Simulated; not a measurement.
# MnO, r2SCAN with spin-orbit coupling: a self-consistent calculation at fixed positions

Program: an electronic-structure code (development build), plane waves with its own PAW datasets. The cell is strained, with displaced atoms. It was generated, and needn't be a real material.

## Input

Lengths are in Å, energies in eV and positions fractional. Keys for the starting density, mixing and convergence are left out.

```yaml
crystal:
  lattice:
    - [0.001797, 2.284919, 2.285172]
    - [2.285816, 3.9e-05, 2.28693]
    - [2.284657, 2.285517, 0.001198]
  atoms:
    - { symbol: Mn, position: [0.988921, 0.026164, 0.981792], spin: 4.5, spin_axis: [0.70697, 0.70724, 0.00037] }
    - { symbol: O, position: [0.505656, 0.440212, 0.561847] }
kpoints:
  mp_grid: { grid: [7, 7, 7], shift: [0.0, 0.0, 0.0] }
magnetization:
  noncollinear: true
  spin_orbit: true
scf:
  occupations: { method: fermi_dirac }
hamiltonian:
  pseudopotentials: { kind: paw_fr }
  xc: r2scan
basis:
  ecutwfc: 500
```

## Result

- Free energy: -4472.3362 eV per cell, -2236.1681 eV per atom (its zero depends on the PAW datasets)
- Energy extrapolated to zero smearing: -4472.3355 eV per cell
- Valence electrons: 21
- k-points at the start of the run: 343
- Spin: spinor wavefunctions
- Total spin moment of the cell: about (3.5, 3.5, 0.0) μB

Electrons near each atom are the smooth valence density's integral over a sphere (radii in Å: Mn 1.40, O 0.95). The spheres may overlap, only waves up to 11 Å⁻¹ are summed, and the values aren't ionic charges. The spin moments are the program's own, under a smooth weight round each atom that overlaps its neighbours', so an atom can show some of a neighbour's spin and they needn't add up to the total.

| Atom | Electrons | Spin moment (x, y, z), μB |
|---|---|---|
| Mn 1 | 14.05 | 3.03, 3.04, 0.00 |
| O 2 | 5.68 | 0.44, 0.44, 0.00 |

Long-wave Fourier components of the smooth valence density, as its integral over the cell times exp(-iG·r), in electrons:

| h k l | d, Å | Re | Im |
|---|---|---|---|
| 1 1 1 | 2.640 | 5.42 | 0.39 |
| 0 1 0 | 2.640 | 5.59 | -3.09 |
| 0 0 1 | 2.638 | 5.67 | 2.66 |
| 1 0 0 | 2.637 | 5.40 | 0.81 |
| 1 1 0 | 2.285 | 11.9 | 0.38 |
| 1 0 1 | 2.285 | 11.7 | 0.10 |
| 0 1 1 | 2.284 | 12.2 | -0.48 |
| 1 2 1 | 1.617 | 7.85 | -0.19 |
| 0 1 -1 | 1.616 | 7.21 | -0.21 |
| 1 1 2 | 1.616 | 7.76 | -0.08 |
| 2 1 1 | 1.616 | 7.98 | 0.35 |
| 1 -1 0 | 1.615 | 7.67 | 0.55 |
| 1 0 -1 | 1.615 | 7.87 | 0.45 |
| 1 2 0 | 1.379 | 3.41 | -2.12 |

This state isn't known to be the ground state.
